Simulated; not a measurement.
# Cu2Bi4S8K2, PBE: a self-consistent calculation at fixed positions

Program: an electronic-structure code (development build), plane waves with its own PAW datasets. The cell is strained, with displaced atoms. It was generated, and needn't be a real material.

## Input

Lengths are in Å, energies in eV and positions fractional. Keys for the starting density, mixing and convergence are left out.

```yaml
crystal:
  lattice:
    - [3.895838, -0.020758, -0.000263]
    - [1.983406, -6.737867, -0.026512]
    - [0.000932, -0.054634, -13.722168]
  atoms:
    - { symbol: Cu, position: [0.121413, 0.688696, 0.523954] }
    - { symbol: Cu, position: [0.848238, 0.275687, 0.021671] }
    - { symbol: Bi, position: [0.372158, 0.210099, 0.821002] }
    - { symbol: Bi, position: [0.638064, 0.763763, 0.338292] }
    - { symbol: S, position: [0.316047, 0.479186, 0.346467] }
    - { symbol: S, position: [0.810854, 0.537576, 0.870272] }
    - { symbol: S, position: [0.265537, 0.43662, 0.63545] }
    - { symbol: S, position: [0.712917, 0.487699, 0.151968] }
    - { symbol: Bi, position: [0.618307, 0.659031, 0.711341] }
    - { symbol: Bi, position: [0.384967, 0.282215, 0.221611] }
    - { symbol: S, position: [0.999524, 0.95091, 0.790846] }
    - { symbol: S, position: [0.952093, 0.032792, 0.261986] }
    - { symbol: K, position: [0.135069, 0.761082, 0.984204] }
    - { symbol: K, position: [0.927262, 0.195874, 0.485775] }
    - { symbol: S, position: [0.438061, 0.143483, 0.016093] }
    - { symbol: S, position: [0.51615, 0.880789, 0.508909] }
kpoints:
  mp_grid: { grid: [5, 3, 2], shift: [0.5, 0.0, 0.0] }
magnetization:
  spin_polarized: false
scf:
  occupations: { method: fermi_dirac }
  lower_state_search: "off"
hamiltonian:
  pseudopotentials: { kind: paw }
  xc: pbe
basis:
  ecutwfc: 420
```

## Result

- Free energy: -73132.2606 eV per cell, -4570.7663 eV per atom (its zero depends on the PAW datasets)
- Energy extrapolated to zero smearing: -73132.2531 eV per cell
- Valence electrons: 164
- k-points at the start of the run: 16
- Spin: not polarised

Electrons near each atom are the smooth valence density's integral over a sphere (radii in Å: Cu 1.40, Bi 1.40, S 1.32, K 1.40). The spheres may overlap, only waves up to 11 Å⁻¹ are summed, and the values aren't ionic charges.

| Atom | Electrons |
|---|---|
| Cu 1 | 18.64 |
| Cu 2 | 18.99 |
| Bi 3 | 12.71 |
| Bi 4 | 12.78 |
| S 5 | 5.67 |
| S 6 | 5.44 |
| S 7 | 5.40 |
| S 8 | 5.51 |
| Bi 9 | 12.84 |
| Bi 10 | 13.21 |
| S 11 | 5.34 |
| S 12 | 5.43 |
| K 13 | 7.90 |
| K 14 | 7.90 |
| S 15 | 5.57 |
| S 16 | 5.47 |

Long-wave Fourier components of the smooth valence density, as its integral over the cell times exp(-iG·r), in electrons:

| h k l | d, Å | Re | Im |
|---|---|---|---|
| 0 0 1 | 13.722 | -0.97 | -0.49 |
| 0 0 2 | 6.861 | 8.44 | 5.50 |
| 0 1 0 | 6.727 | -14.7 | -3.96 |
| 0 1 1 | 6.059 | -6.67 | -42.0 |
| 0 1 -1 | 6.021 | 13.8 | -37.5 |
| 0 1 2 | 4.822 | -3.29 | 14.2 |
| 0 1 -2 | 4.785 | 5.49 | -8.53 |
| 0 0 3 | 4.574 | 0.31 | 2.08 |
| 0 1 3 | 3.796 | -7.38 | 2.45 |
| 0 1 -3 | 3.769 | -1.68 | 6.14 |
| 1 1 0 | 3.753 | 3.67 | 2.70 |
| 1 0 0 | 3.731 | 1.80 | 0.73 |
| 1 1 1 | 3.622 | 8.47 | -15.5 |
| 1 1 -1 | 3.618 | 2.70 | -10.7 |

This state isn't known to be the ground state.
